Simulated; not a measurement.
# Nd2Cu2Ga6, PBE: a self-consistent calculation at fixed positions

Program: an electronic-structure code (development build), plane waves with its own PAW datasets. The cell matches entry 4344618 of the Crystallography Open Database, at 1.008 times its volume per atom.

## Input

Lengths are in Å, energies in eV and positions fractional. Keys for the starting density, mixing and convergence are left out.

```yaml
crystal:
  lattice:
    - [-2.10091208, 2.10091208, 5.21756826]
    - [2.10091208, -2.10091208, 5.21756826]
    - [4.20182416, 4.20182416, -10.43513651]
  atoms:
    - { symbol: Nd, position: [0.5691, 0.5691, 0.0], spin: 3.0 }
    - { symbol: Nd, position: [0.5691, 0.5691, 0.5], spin: -3.0 }
    - { symbol: Cu, position: [0.1834, 0.1834, 0.0], spin: 1.0 }
    - { symbol: Cu, position: [0.1834, 0.1834, 0.5], spin: -1.0 }
    - { symbol: Ga, position: [0.9558, 0.9558, 0.0] }
    - { symbol: Ga, position: [0.9558, 0.9558, 0.5] }
    - { symbol: Ga, position: [0.8197, 0.3197, 0.25] }
    - { symbol: Ga, position: [0.8197, 0.3197, 0.75] }
    - { symbol: Ga, position: [0.3197, 0.8197, 0.25] }
    - { symbol: Ga, position: [0.3197, 0.8197, 0.75] }
kpoints:
  mp_grid: { grid: [5, 5, 3], shift: [0.5, 0.5, 0.5] }
magnetization:
  spin_polarized: true
scf:
  occupations: { method: fermi_dirac }
hamiltonian:
  pseudopotentials: { kind: paw }
  xc: pbe
basis:
  ecutwfc: 420
```

## Result

- Free energy: -50615.2164 eV per cell, -5061.5216 eV per atom (its zero depends on the PAW datasets)
- Energy extrapolated to zero smearing: -50615.0735 eV per cell
- Valence electrons: 144
- k-points at the start of the run: 38 (the crystal's symmetry wasn't imposed)
- Spin: collinear
- Total spin moment of the cell: about 0.0 μB

Electrons near each atom are the smooth valence density's integral over a sphere (radii in Å: Nd 1.40, Cu 1.40, Ga 1.40). The spheres may overlap, only waves up to 11 Å⁻¹ are summed, and the values aren't ionic charges. The spin moments are the program's own, from other spheres that don't overlap.

| Atom | Electrons | Spin moment, μB |
|---|---|---|
| Nd 1 | 11.51 | 3.28 |
| Nd 2 | 11.51 | -3.28 |
| Cu 3 | 18.79 | 0.00 |
| Cu 4 | 18.79 | 0.00 |
| Ga 5 | 12.41 | 0.00 |
| Ga 6 | 12.41 | 0.00 |
| Ga 7 | 12.23 | 0.00 |
| Ga 8 | 12.23 | 0.00 |
| Ga 9 | 12.23 | 0.00 |
| Ga 10 | 12.23 | 0.00 |

Long-wave Fourier components of the smooth valence density, as the integral over the cell of the density times exp(-iG·r), in electrons:

| h k l | d, Å | Re | Im |
|---|---|---|---|
| 1 1 -2 | 5.218 | -19.2 | 4.89 |
| 0 1 0 | 3.898 | 17.3 | -16.6 |
| 1 0 0 | 3.898 | 17.3 | -16.6 |
| 0 1 -2 | 3.898 | 17.3 | -16.6 |
| 1 0 -2 | 3.898 | 17.3 | -16.6 |
| 0 0 2 | 2.971 | 23.7 | 0.00 |
| 1 -1 0 | 2.971 | 23.7 | 0.00 |
| 1 2 -2 | 2.679 | -17.7 | 32.0 |
| 2 1 -2 | 2.679 | -17.7 | 32.0 |
| 1 2 -4 | 2.679 | -17.7 | 32.0 |
| 2 1 -4 | 2.679 | -17.7 | 32.0 |
| 2 2 -4 | 2.609 | -3.14 | -1.45 |
| 1 1 0 | 2.582 | 24.2 | -44.8 |
| 0 2 -2 | 2.582 | 24.2 | -44.8 |

This state isn't known to be the ground state. An open f shell has many self-consistent states, and a run often ends in a higher one.
